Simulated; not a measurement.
# S3SeSi2, r2SCAN: a self-consistent calculation at fixed positions

Program: an electronic-structure code (development build), plane waves with its own PAW datasets. The cell is a crystal's, with a point defect. It was generated, and needn't be a real material.

## Input

Lengths are in Å, energies in eV and positions fractional. Keys for the starting density, mixing and convergence are left out.

```yaml
crystal:
  lattice:
    - [-0.069827, -0.011839, 5.544462]
    - [4.74897, -2.827469, 2.71814]
    - [4.881086, 2.934325, -2.838186]
  atoms:
    - { symbol: S, position: [0.226044, 0.905462, 0.346284] }
    - { symbol: Se, position: [0.79255, 0.0869, 0.679321] }
    - { symbol: S, position: [0.276938, 0.343806, 0.892334] }
    - { symbol: S, position: [0.717895, 0.691689, 0.096204] }
    - { symbol: Si, position: [0.221699, 0.989376, 0.960914] }
    - { symbol: Si, position: [0.707123, 0.030109, 0.977498] }
kpoints:
  mp_grid: { grid: [5, 4, 4], shift: [0.0, 0.0, 0.0] }
magnetization:
  spin_polarized: false
scf:
  occupations: { method: gaussian, width: 0.0964 }
  lower_state_search: "off"
hamiltonian:
  pseudopotentials: { kind: paw }
  xc: r2scan
basis:
  ecutwfc: 500
```

## Result

- Free energy: -9475.6053 eV per cell, -1579.2675 eV per atom (its zero depends on the PAW datasets)
- Energy extrapolated to zero smearing: -9475.6053 eV per cell
- Valence electrons: 42
- k-points at the start of the run: 42
- Spin: not polarised

Electrons near each atom are the smooth valence density's integral over a sphere (radii in Å: S 1.32, Se 1.40, Si 1.40). The spheres may overlap, only waves up to 11 Å⁻¹ are summed, and the values aren't ionic charges.

| Atom | Electrons |
|---|---|
| S 1 | 5.24 |
| Se 2 | 15.56 |
| S 3 | 5.47 |
| S 4 | 5.57 |
| Si 5 | 4.20 |
| Si 6 | 4.20 |

Long-wave Fourier components of the smooth valence density, as its integral over the cell times exp(-iG·r), in electrons:

| h k l | d, Å | Re | Im |
|---|---|---|---|
| 0 0 1 | 4.984 | 3.34 | 9.75 |
| 0 1 0 | 4.889 | 15.8 | -4.41 |
| 1 0 -1 | 4.856 | 6.60 | -5.70 |
| 0 1 1 | 4.813 | 7.29 | 9.44 |
| 1 1 0 | 4.753 | 6.30 | 6.76 |
| 1 1 -1 | 3.998 | 2.85 | -8.08 |
| 1 0 0 | 3.983 | 2.37 | 8.40 |
| 1 0 -2 | 3.127 | -18.9 | -3.52 |
| 1 -1 -1 | 3.073 | 18.3 | -1.00 |
| 1 1 1 | 3.064 | -18.2 | 4.06 |
| 1 2 0 | 3.026 | 18.4 | 0.76 |
| 0 1 -1 | 2.874 | -13.4 | -4.73 |
| 0 1 2 | 2.828 | -7.09 | -1.66 |
| 1 -1 -2 | 2.808 | -5.55 | -6.81 |

This state isn't known to be the ground state.
